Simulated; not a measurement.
# Y4Pd4Pb2, PBE: a self-consistent calculation at fixed positions

Program: an electronic-structure code (development build), plane waves with its own PAW datasets. The cell matches entry 1532869 of the Crystallography Open Database, at 0.997 times its volume per atom.

## Input

Lengths are in Å, energies in eV and positions fractional. Keys for the starting density, mixing and convergence are left out.

```yaml
crystal:
  lattice:
    - [7.718776, 0.0, 0.0]
    - [0.0, 7.718776, 0.0]
    - [0.0, 0.0, 3.674366]
  atoms:
    - { symbol: "Y", position: [0.1734, 0.6734, 0.5] }
    - { symbol: "Y", position: [0.3266, 0.1734, 0.5] }
    - { symbol: "Y", position: [0.8266, 0.3266, 0.5] }
    - { symbol: "Y", position: [0.6734, 0.8266, 0.5] }
    - { symbol: Pd, position: [0.3749, 0.8749, 0.0] }
    - { symbol: Pd, position: [0.1251, 0.3749, 0.0] }
    - { symbol: Pd, position: [0.6251, 0.1251, 0.0] }
    - { symbol: Pd, position: [0.8749, 0.6251, 0.0] }
    - { symbol: Pb, position: [0.0, 0.0, 0.0] }
    - { symbol: Pb, position: [0.5, 0.5, 0.0] }
kpoints:
  mp_grid: { grid: [3, 3, 5], shift: [0.0, 0.0, 0.5] }
magnetization:
  spin_polarized: false
scf:
  occupations: { method: fermi_dirac }
  lower_state_search: "off"
hamiltonian:
  pseudopotentials: { kind: paw }
  xc: pbe
basis:
  ecutwfc: 420
```

## Result

- Free energy: -67107.4561 eV per cell, -6710.7456 eV per atom (its zero depends on the PAW datasets)
- Energy extrapolated to zero smearing: -67107.3752 eV per cell
- Valence electrons: 144
- k-points at the start of the run: 9
- Spin: not polarised

Electrons near each atom are the smooth valence density's integral over a sphere (radii in Å: Y 1.40, Pd 1.40, Pb 1.40). The spheres may overlap, only waves up to 11 Å⁻¹ are summed, and the values aren't ionic charges.

| Atom | Electrons |
|---|---|
| Y 1 | 8.91 |
| Y 2 | 8.91 |
| Y 3 | 8.91 |
| Y 4 | 8.91 |
| Pd 5 | 17.41 |
| Pd 6 | 17.41 |
| Pd 7 | 17.41 |
| Pd 8 | 17.41 |
| Pb 9 | 12.12 |
| Pb 10 | 12.12 |

Long-wave Fourier components of the smooth valence density, as its integral over the cell times exp(-iG·r), in electrons:

| h k l | d, Å | Re | Im |
|---|---|---|---|
| 1 1 0 | 5.458 | -16.0 | 0.00 |
| 1 -1 0 | 5.458 | -16.0 | 0.00 |
| 0 2 0 | 3.859 | 3.35 | 0.00 |
| 2 0 0 | 3.859 | 3.35 | 0.00 |
| 0 0 1 | 3.674 | 46.0 | 0.00 |
| 1 2 0 | 3.452 | 18.9 | 0.00 |
| 1 -2 0 | 3.452 | -18.9 | 0.00 |
| 2 1 0 | 3.452 | -18.9 | 0.00 |
| 2 -1 0 | 3.452 | 18.9 | 0.00 |
| 1 1 1 | 3.048 | -3.77 | 0.00 |
| 1 1 -1 | 3.048 | -3.77 | 0.00 |
| 1 -1 1 | 3.048 | -3.77 | 0.00 |
| 1 -1 -1 | 3.048 | -3.77 | 0.00 |
| 2 2 0 | 2.729 | 19.6 | 0.00 |

This state isn't known to be the ground state.
